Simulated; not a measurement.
# Ti2Pr2Ge2, PBE: a self-consistent calculation at fixed positions

Program: an electronic-structure code (development build), plane waves with its own PAW datasets. The cell is disordered. It was generated, and needn't be a real material.

## Input

Lengths are in Å, energies in eV and positions fractional. Keys for the starting density, mixing and convergence are left out.

```yaml
crystal:
  lattice:
    - [5.0896, 0.471842, 0.136331]
    - [0.354568, 5.051644, -0.299547]
    - [-1.096117, -0.024539, 5.298364]
  atoms:
    - { symbol: Ti, position: [0.420636, 0.696715, 0.461656] }
    - { symbol: Ti, position: [0.553355, 0.170189, 0.721636] }
    - { symbol: Pr, position: [0.976491, 0.364429, 0.474478] }
    - { symbol: Pr, position: [0.130752, 0.948701, 0.948436] }
    - { symbol: Ge, position: [0.663797, 0.981269, 0.227071] }
    - { symbol: Ge, position: [0.712003, 0.56419, 0.006735] }
kpoints:
  mp_grid: { grid: [4, 4, 4], shift: [0.0, 0.5, 0.5] }
magnetization:
  spin_polarized: false
scf:
  occupations: { method: fermi_dirac }
  lower_state_search: "off"
hamiltonian:
  pseudopotentials: { kind: paw }
  xc: pbe
basis:
  ecutwfc: 420
```

## Result

- Free energy: -27457.1716 eV per cell, -4576.1953 eV per atom (its zero depends on the PAW datasets)
- Energy extrapolated to zero smearing: -27456.7402 eV per cell
- Valence electrons: 78
- k-points at the start of the run: 32
- Spin: not polarised

Electrons near each atom are the smooth valence density's integral over a sphere (radii in Å: Ti 1.40, Pr 1.40, Ge 1.40). The spheres may overlap, only waves up to 11 Å⁻¹ are summed, and the values aren't ionic charges.

| Atom | Electrons |
|---|---|
| Ti 1 | 10.83 |
| Ti 2 | 10.91 |
| Pr 3 | 10.60 |
| Pr 4 | 10.55 |
| Ge 5 | 13.21 |
| Ge 6 | 13.09 |

Long-wave Fourier components of the smooth valence density, as its integral over the cell times exp(-iG·r), in electrons:

| h k l | d, Å | Re | Im |
|---|---|---|---|
| 0 0 1 | 5.320 | 2.03 | -3.60 |
| 0 1 0 | 5.002 | 5.11 | 2.69 |
| 1 0 0 | 4.977 | -11.4 | 15.1 |
| 1 0 -1 | 3.980 | -5.12 | 9.36 |
| 1 1 0 | 3.825 | -0.96 | -9.34 |
| 0 1 -1 | 3.738 | -4.26 | 8.22 |
| 0 1 1 | 3.557 | 13.2 | 2.68 |
| 1 1 -1 | 3.383 | 2.04 | -8.76 |
| 1 0 1 | 3.366 | 10.2 | 9.00 |
| 1 -1 0 | 3.291 | -7.39 | 1.88 |
| 1 -1 -1 | 2.901 | -3.43 | -20.4 |
| 1 1 1 | 2.887 | -0.87 | 2.52 |
| 1 -1 1 | 2.707 | 27.9 | -18.7 |
| 0 0 2 | 2.660 | 8.08 | 1.58 |

This state isn't known to be the ground state.
